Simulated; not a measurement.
# Y5Sb5, PBEsol: a self-consistent calculation at fixed positions

Program: an electronic-structure code (development build), plane waves with its own PAW datasets. The cell is a slab in vacuum. It was generated, and needn't be a real material.

## Input

Lengths are in Å, energies in eV and positions fractional. Keys for the starting density, mixing and convergence are left out.

```yaml
crystal:
  lattice:
    - [4.424648, 0.0, 0.0]
    - [-0.101117, -4.307369, 0.0]
    - [0.0, 0.0, 29.69238991]
  atoms:
    - { symbol: "Y", position: [0.727128, 0.234804, 0.29035802] }
    - { symbol: "Y", position: [0.179763, 0.700424, 0.39422335] }
    - { symbol: "Y", position: [0.634117, 0.178887, 0.50038492] }
    - { symbol: "Y", position: [0.093657, 0.610984, 0.60715307] }
    - { symbol: "Y", position: [0.542943, 0.102511, 0.71373136] }
    - { symbol: Sb, position: [0.22527, 0.743858, 0.28626864] }
    - { symbol: Sb, position: [0.706214, 0.190419, 0.39518969] }
    - { symbol: Sb, position: [0.158285, 0.680969, 0.50029949] }
    - { symbol: Sb, position: [0.606416, 0.1178, 0.60666041] }
    - { symbol: Sb, position: [0.082442, 0.595998, 0.71287134] }
kpoints:
  mp_grid: { grid: [4, 4, 1], shift: [0.0, 0.5, 0.0] }
magnetization:
  spin_polarized: false
scf:
  occupations: { method: fermi_dirac }
  lower_state_search: "off"
hamiltonian:
  pseudopotentials: { kind: paw }
  xc: pbesol
efield:
  axis: 3
  dipole_correction: true
  amplitude: -0.253
basis:
  ecutwfc: 420
```

## Result

- Free energy: -51025.8083 eV per cell, -5102.5808 eV per atom (its zero depends on the PAW datasets)
- Energy extrapolated to zero smearing: -51025.7849 eV per cell
- Valence electrons: 130
- k-points at the start of the run: 8
- Spin: not polarised

Electrons near each atom are the smooth valence density's integral over a sphere (radii in Å: Y 1.40, Sb 1.40). The spheres may overlap, only waves up to 11 Å⁻¹ are summed, and the values aren't ionic charges.

| Atom | Electrons |
|---|---|
| Y 1 | 8.78 |
| Y 2 | 8.81 |
| Y 3 | 8.81 |
| Y 4 | 8.81 |
| Y 5 | 8.78 |
| Sb 6 | 13.24 |
| Sb 7 | 13.31 |
| Sb 8 | 13.29 |
| Sb 9 | 13.29 |
| Sb 10 | 13.27 |

Long-wave Fourier components of the smooth valence density, as its integral over the cell times exp(-iG·r), in electrons:

| h k l | d, Å | Re | Im |
|---|---|---|---|
| 0 0 1 | 29.692 | -78.4 | 0.36 |
| 0 0 2 | 14.846 | -7.83 | 0.12 |
| 0 0 3 | 9.898 | 27.3 | -0.57 |
| 0 0 4 | 7.423 | 9.22 | 0.27 |
| 0 0 5 | 5.939 | -19.1 | -0.12 |
| 0 0 6 | 4.949 | -12.6 | 0.68 |
| 1 0 0 | 4.423 | 2.30 | -4.77 |
| 1 0 1 | 4.375 | 0.42 | 0.24 |
| 1 0 -1 | 4.375 | -0.23 | -0.57 |
| 0 1 0 | 4.307 | -0.33 | 3.59 |
| 0 1 1 | 4.263 | 0.37 | -2.98 |
| 0 1 -1 | 4.263 | -3.10 | 3.55 |
| 0 0 7 | 4.242 | 20.3 | -0.71 |
| 1 0 2 | 4.239 | -4.29 | 6.86 |

This state isn't known to be the ground state.
